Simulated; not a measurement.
# Eu4Se8Ge2, PBE: a self-consistent calculation at fixed positions

Program: an electronic-structure code (development build), plane waves with its own PAW datasets. The cell is strained, with displaced atoms. It was generated, and needn't be a real material.

## Input

Lengths are in Å, energies in eV and positions fractional. Keys for the starting density, mixing and convergence are left out.

```yaml
crystal:
  lattice:
    - [6.640911, 0.055164, -0.065734]
    - [0.055882, 7.135, -0.016815]
    - [-2.566572, -0.039722, 7.554244]
  atoms:
    - { symbol: Eu, position: [0.715997, 0.207843, 0.051277] }
    - { symbol: Eu, position: [0.298615, 0.706343, 0.951461] }
    - { symbol: Eu, position: [0.762227, 0.215254, 0.570687] }
    - { symbol: Eu, position: [0.227134, 0.719047, 0.436206] }
    - { symbol: Se, position: [0.078688, 0.251163, 0.380278] }
    - { symbol: Se, position: [0.925254, 0.799978, 0.639957] }
    - { symbol: Se, position: [0.104164, 0.290769, 0.919364] }
    - { symbol: Se, position: [0.913727, 0.819063, 0.111897] }
    - { symbol: Se, position: [0.551019, 0.507523, 0.271968] }
    - { symbol: Se, position: [0.511971, 0.955015, 0.746973] }
    - { symbol: Ge, position: [0.243, 0.254533, 0.183227] }
    - { symbol: Ge, position: [0.739615, 0.756685, 0.793695] }
    - { symbol: Se, position: [0.465494, 0.957147, 0.228199] }
    - { symbol: Se, position: [0.514821, 0.501298, 0.763507] }
kpoints:
  mp_grid: { grid: [3, 3, 3], shift: [0.0, 0.5, 0.5] }
magnetization:
  spin_polarized: false
scf:
  occupations: { method: fermi_dirac }
  lower_state_search: "off"
hamiltonian:
  pseudopotentials: { kind: paw }
  xc: pbe
basis:
  ecutwfc: 420
```

## Result

- Free energy: -87393.8181 eV per cell, -6242.4156 eV per atom (its zero depends on the PAW datasets)
- Energy extrapolated to zero smearing: -87392.0618 eV per cell
- Valence electrons: 224
- k-points at the start of the run: 14
- Spin: not polarised

Electrons near each atom are the smooth valence density's integral over a sphere (radii in Å: Eu 1.40, Se 1.40, Ge 1.40). The spheres may overlap, only waves up to 11 Å⁻¹ are summed, and the values aren't ionic charges.

| Atom | Electrons |
|---|---|
| Eu 1 | 14.77 |
| Eu 2 | 14.82 |
| Eu 3 | 14.75 |
| Eu 4 | 14.75 |
| Se 5 | 15.22 |
| Se 6 | 15.45 |
| Se 7 | 15.44 |
| Se 8 | 15.10 |
| Se 9 | 15.02 |
| Se 10 | 15.55 |
| Ge 11 | 13.62 |
| Ge 12 | 14.09 |
| Se 13 | 15.10 |
| Se 14 | 15.19 |

Long-wave Fourier components of the smooth valence density, as its integral over the cell times exp(-iG·r), in electrons:

| h k l | d, Å | Re | Im |
|---|---|---|---|
| 0 0 1 | 7.528 | 15.1 | -0.03 |
| 0 1 0 | 7.134 | 6.26 | 7.40 |
| 1 0 0 | 6.266 | -11.8 | 2.67 |
| 1 0 -1 | 5.864 | 19.1 | 0.90 |
| 0 1 -1 | 5.191 | 25.0 | -0.59 |
| 0 1 1 | 5.167 | -23.7 | -3.21 |
| 1 1 0 | 4.740 | 6.55 | 2.63 |
| 1 -1 0 | 4.676 | 6.76 | 22.1 |
| 1 1 -1 | 4.567 | -4.05 | 3.80 |
| 1 -1 -1 | 4.494 | 13.9 | 6.18 |
| 1 0 1 | 4.183 | -32.5 | -6.94 |
| 1 0 -2 | 3.835 | 11.8 | -5.98 |
| 0 0 2 | 3.764 | -24.1 | -3.26 |
| 1 1 1 | 3.619 | -21.2 | 0.84 |

This state isn't known to be the ground state.
